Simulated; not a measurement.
# LaSn, r2SCAN: a self-consistent calculation at fixed positions

Program: an electronic-structure code (development build), plane waves with its own PAW datasets. The cell is a known structure type with other elements put in, then strained and with its atoms displaced. It was generated, and needn't be a real material.

## Input

Lengths are in Å, energies in eV and positions fractional. Keys for the starting density, mixing and convergence are left out.

```yaml
crystal:
  lattice:
    - [-0.000567, 3.037885, 3.042905]
    - [3.028176, 0.003976, 3.038361]
    - [3.049246, 3.054412, -0.017094]
  atoms:
    - { symbol: La, position: [0.01444, 0.005149, 0.953398] }
    - { symbol: Sn, position: [0.56814, 0.502811, 0.457917] }
kpoints:
  mp_grid: { grid: [5, 5, 5], shift: [0.0, 0.0, 0.0] }
magnetization:
  spin_polarized: false
scf:
  occupations: { method: fermi_dirac, width: 0.0138 }
  lower_state_search: "off"
hamiltonian:
  pseudopotentials: { kind: paw }
  xc: r2scan
basis:
  ecutwfc: 500
```

## Result

- Free energy: -12303.8210 eV per cell, -6151.9105 eV per atom (its zero depends on the PAW datasets)
- Energy extrapolated to zero smearing: -12303.8202 eV per cell
- Valence electrons: 25
- k-points at the start of the run: 63
- Spin: not polarised

Electrons near each atom are the smooth valence density's integral over a sphere (radii in Å: La 1.40, Sn 1.40). The spheres may overlap, only waves up to 11 Å⁻¹ are summed, and the values aren't ionic charges.

| Atom | Electrons |
|---|---|
| La 1 | 8.36 |
| Sn 2 | 12.55 |

Long-wave Fourier components of the smooth valence density, as the integral over the cell of the density times exp(-iG·r), in electrons:

| h k l | d, Å | Re | Im |
|---|---|---|---|
| 0 0 1 | 3.536 | -4.11 | -0.96 |
| 1 0 0 | 3.511 | -3.39 | 3.41 |
| 1 1 1 | 3.510 | -4.14 | 2.55 |
| 0 1 0 | 3.504 | -4.22 | 0.00 |
| 1 1 0 | 3.049 | 11.5 | -4.10 |
| 1 0 1 | 3.044 | 12.1 | -0.58 |
| 0 1 1 | 3.039 | 11.9 | 3.05 |
| 1 0 -1 | 2.160 | 6.13 | -4.34 |
| 0 1 -1 | 2.159 | 7.24 | -2.18 |
| 1 1 2 | 2.158 | 7.35 | 1.31 |
| 2 1 1 | 2.150 | 6.49 | -3.10 |
| 1 2 1 | 2.145 | 7.36 | -0.86 |
| 1 -1 0 | 2.143 | 7.01 | -2.36 |
| 1 1 -1 | 1.845 | -2.58 | 2.59 |

This state isn't known to be the ground state.
